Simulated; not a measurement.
# Ni2O4Ag4, r2SCAN: a self-consistent calculation at fixed positions

Program: an electronic-structure code (development build), plane waves with its own PAW datasets. The cell matches entry 1509682 of the Crystallography Open Database, at 1.018 times its volume per atom.

## Input

Lengths are in Å, energies in eV and positions fractional. Keys for the starting density, mixing and convergence are left out.

```yaml
crystal:
  lattice:
    - [4.23183109, 1.46593387, -8.07729614]
    - [2.53909463, -1.46593387, 0.0]
    - [0.84635817, 1.46593387, 8.07729614]
  atoms:
    - { symbol: Ni, position: [0.0, 0.0, 0.0] }
    - { symbol: Ni, position: [0.5, 0.0, 0.5] }
    - { symbol: O, position: [0.13135, 0.3894, 0.25805] }
    - { symbol: O, position: [0.63135, 0.3894, 0.75805] }
    - { symbol: O, position: [0.36865, 0.6106, 0.24195] }
    - { symbol: O, position: [0.86865, 0.6106, 0.74195] }
    - { symbol: Ag, position: [0.216115, 0.7911, 0.574985] }
    - { symbol: Ag, position: [0.716115, 0.7911, 0.074985] }
    - { symbol: Ag, position: [0.283885, 0.2089, 0.925015] }
    - { symbol: Ag, position: [0.783885, 0.2089, 0.425015] }
kpoints:
  mp_grid: { grid: [4, 7, 4], shift: [0.5, 0.5, 0.0] }
magnetization:
  spin_polarized: true
scf:
  occupations: { method: gaussian, width: 0.1277 }
hamiltonian:
  pseudopotentials: { kind: paw }
  xc: r2scan
basis:
  ecutwfc: 500
```

## Result

- Free energy: -44376.3268 eV per cell, -4437.6327 eV per atom (its zero depends on the PAW datasets)
- Energy extrapolated to zero smearing: -44376.3141 eV per cell
- Valence electrons: 136
- k-points at the start of the run: 56
- Spin: collinear
- Total spin moment of the cell: about 2.0 μB

Electrons near each atom are the smooth valence density's integral over a sphere (radii in Å: Ni 1.38, O 0.95, Ag 1.40). The spheres may overlap, only waves up to 11 Å⁻¹ are summed, and the values aren't ionic charges. The spin moments are the program's own, from other spheres that don't overlap.

| Atom | Electrons | Spin moment, μB |
|---|---|---|
| Ni 1 | 18.23 | 0.98 |
| Ni 2 | 18.23 | 0.98 |
| O 3 | 5.65 | -0.02 |
| O 4 | 5.65 | -0.02 |
| O 5 | 5.65 | -0.02 |
| O 6 | 5.65 | -0.02 |
| Ag 7 | 18.02 | -0.01 |
| Ag 8 | 18.02 | -0.01 |
| Ag 9 | 18.02 | -0.01 |
| Ag 10 | 18.02 | -0.01 |

Long-wave Fourier components of the smooth valence density, as the integral over the cell of the density times exp(-iG·r), in electrons:

| h k l | d, Å | Re | Im |
|---|---|---|---|
| 1 0 -1 | 8.077 | 5.37 | 0.00 |
| 2 0 -2 | 4.039 | 17.9 | 0.00 |
| 3 0 -3 | 2.692 | 54.4 | 0.00 |
| 2 1 0 | 2.525 | 22.9 | 0.00 |
| 0 1 0 | 2.525 | 23.8 | 0.00 |
| 1 0 1 | 2.525 | 23.8 | 0.00 |
| 1 1 1 | 2.485 | -10.4 | 0.00 |
| 1 1 -1 | 2.485 | -16.2 | 0.00 |
| 2 0 0 | 2.485 | -16.2 | 0.00 |
| 3 1 -1 | 2.342 | 35.8 | 0.00 |
| 1 -1 -1 | 2.342 | 32.8 | 0.00 |
| 0 0 2 | 2.342 | 32.9 | 0.00 |
| 0 1 2 | 2.249 | 70.7 | 0.00 |
| 3 0 -1 | 2.249 | 66.9 | 0.00 |

This state isn't known to be the ground state.
